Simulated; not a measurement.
# Ag2Se3Al2, r2SCAN: a self-consistent calculation at fixed positions

Program: an electronic-structure code (development build), plane waves with its own PAW datasets. The cell is a crystal's, with a point defect. It was generated, and needn't be a real material.

## Input

Lengths are in Å, energies in eV and positions fractional. Keys for the starting density, mixing and convergence are left out.

```yaml
crystal:
  lattice:
    - [0.012628, 5.945805, -0.105126]
    - [6.033988, 0.012628, 0.03683]
    - [2.990071, 3.074088, -5.477509]
  atoms:
    - { symbol: Ag, position: [0.004253, 0.000628, 0.981163] }
    - { symbol: Ag, position: [0.736729, 0.246485, 0.509947] }
    - { symbol: Se, position: [0.60856, 0.118404, 0.266573] }
    - { symbol: Se, position: [0.841746, 0.842794, 0.760435] }
    - { symbol: Se, position: [0.177862, 0.641443, 0.233249] }
    - { symbol: Al, position: [0.507014, 0.499505, 0.021152] }
    - { symbol: Al, position: [0.282777, 0.77301, 0.464372] }
kpoints:
  mp_grid: { grid: [4, 4, 4], shift: [0.5, 0.0, 0.0] }
magnetization:
  spin_polarized: false
scf:
  occupations: { method: fermi_dirac }
  lower_state_search: "off"
hamiltonian:
  pseudopotentials: { kind: paw }
  xc: r2scan
basis:
  ecutwfc: 500
```

## Result

- Free energy: -32723.9357 eV per cell, -4674.8480 eV per atom (its zero depends on the PAW datasets)
- Energy extrapolated to zero smearing: -32723.9261 eV per cell
- Valence electrons: 92
- k-points at the start of the run: 32
- Spin: not polarised

Electrons near each atom are the smooth valence density's integral over a sphere (radii in Å: Ag 1.40, Se 1.40, Al 1.40). The spheres may overlap, only waves up to 11 Å⁻¹ are summed, and the values aren't ionic charges.

| Atom | Electrons |
|---|---|
| Ag 1 | 17.97 |
| Ag 2 | 17.99 |
| Se 3 | 15.25 |
| Se 4 | 15.21 |
| Se 5 | 15.23 |
| Al 6 | 2.21 |
| Al 7 | 2.04 |

Long-wave Fourier components of the smooth valence density, as its integral over the cell times exp(-iG·r), in electrons:

| h k l | d, Å | Re | Im |
|---|---|---|---|
| 0 0 1 | 5.441 | 0.89 | -11.4 |
| 0 1 0 | 5.304 | 24.5 | -1.82 |
| 1 0 1 | 5.295 | 1.99 | -2.24 |
| 0 1 1 | 5.249 | 3.79 | 25.9 |
| 1 0 0 | 5.140 | 15.8 | 22.2 |
| 1 1 1 | 4.244 | 13.0 | -7.45 |
| 1 -1 0 | 4.224 | -12.5 | 1.05 |
| 1 -1 1 | 3.392 | 31.2 | 36.5 |
| 1 1 2 | 3.373 | 28.1 | -32.0 |
| 1 1 0 | 3.320 | 26.7 | 33.5 |
| 1 -1 -1 | 3.284 | 26.8 | -34.2 |
| 1 0 2 | 3.146 | 5.86 | 7.15 |
| 0 1 -1 | 3.126 | 18.3 | 8.35 |
| 0 1 2 | 3.092 | 5.68 | -15.6 |

This state isn't known to be the ground state.
